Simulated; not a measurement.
# SnMg2Ga2B2O6, a composed functional: a self-consistent calculation at fixed positions

Program: an electronic-structure code (development build), plane waves with its own PAW datasets. The cell is a stack of two films. It was generated, and needn't be a real material.

## Input

Lengths are in Å, energies in eV and positions fractional. Keys for the starting density, mixing and convergence are left out.

```yaml
crystal:
  lattice:
    - [4.732903, -0.070551, -0.043067]
    - [2.427548, -4.227052, 0.054351]
    - [-0.084594, -0.172114, 8.951679]
  atoms:
    - { symbol: Sn, position: [0.085158, 0.720727, 0.231587] }
    - { symbol: Mg, position: [0.378519, 0.006024, 0.345657] }
    - { symbol: Mg, position: [0.757553, 0.331465, 0.109808] }
    - { symbol: Ga, position: [0.602272, 0.08481, 0.758477] }
    - { symbol: Ga, position: [0.286128, 0.737151, 0.533325] }
    - { symbol: B, position: [0.966172, 0.400641, 0.649625] }
    - { symbol: B, position: [0.26555, 0.735424, 0.895798] }
    - { symbol: O, position: [0.941964, 0.719839, 0.655884] }
    - { symbol: O, position: [0.254711, 0.101587, 0.650693] }
    - { symbol: O, position: [0.648696, 0.407627, 0.650648] }
    - { symbol: O, position: [0.327696, 0.400004, 0.896746] }
    - { symbol: O, position: [0.981359, 0.037011, 0.899705] }
    - { symbol: O, position: [0.579465, 0.775454, 0.903958] }
kpoints:
  mp_grid: { grid: [5, 4, 2], shift: [0.5, 0.0, 0.5] }
magnetization:
  spin_polarized: false
scf:
  occupations: { method: cold, width: 0.2132 }
  lower_state_search: "off"
hamiltonian:
  pseudopotentials: { kind: paw }
  xc: { exchange: r2scan, correlation: pbe }
basis:
  ecutwfc: 500
```

## Result

- Free energy: -21198.8258 eV per cell, -1630.6789 eV per atom (its zero depends on the PAW datasets)
- Energy extrapolated to zero smearing: -21198.8258 eV per cell
- Valence electrons: 102
- k-points at the start of the run: 20
- Spin: not polarised

Electrons near each atom are the smooth valence density's integral over a sphere (radii in Å: Sn 1.40, Mg 1.40, Ga 1.40, B 1.15, O 0.95). The spheres may overlap, only waves up to 11 Å⁻¹ are summed, and the values aren't ionic charges.

| Atom | Electrons |
|---|---|
| Sn 1 | 12.32 |
| Mg 2 | 9.00 |
| Mg 3 | 8.71 |
| Ga 4 | 13.06 |
| Ga 5 | 12.45 |
| B 6 | 4.31 |
| B 7 | 4.10 |
| O 8 | 5.86 |
| O 9 | 5.95 |
| O 10 | 5.89 |
| O 11 | 5.80 |
| O 12 | 5.87 |
| O 13 | 5.73 |

Long-wave Fourier components of the smooth valence density, as its integral over the cell times exp(-iG·r), in electrons:

| h k l | d, Å | Re | Im |
|---|---|---|---|
| 0 0 1 | 8.946 | -3.00 | 16.5 |
| 0 0 2 | 4.473 | -13.1 | -5.17 |
| 0 1 0 | 4.188 | 9.32 | 8.92 |
| 1 1 0 | 4.173 | 11.5 | 5.76 |
| 1 0 0 | 4.067 | -5.99 | -8.64 |
| 0 1 1 | 3.849 | 4.56 | -5.91 |
| 1 1 1 | 3.784 | -3.13 | -0.14 |
| 1 1 -1 | 3.779 | 7.01 | 9.17 |
| 1 0 -1 | 3.752 | 10.3 | 26.1 |
| 0 1 -1 | 3.739 | -11.5 | -15.8 |
| 1 0 1 | 3.655 | -4.61 | 4.49 |
| 0 1 2 | 3.116 | -12.1 | 19.6 |
| 1 0 -2 | 3.063 | -11.2 | 3.34 |
| 1 1 2 | 3.054 | 11.7 | -27.7 |

This state isn't known to be the ground state.
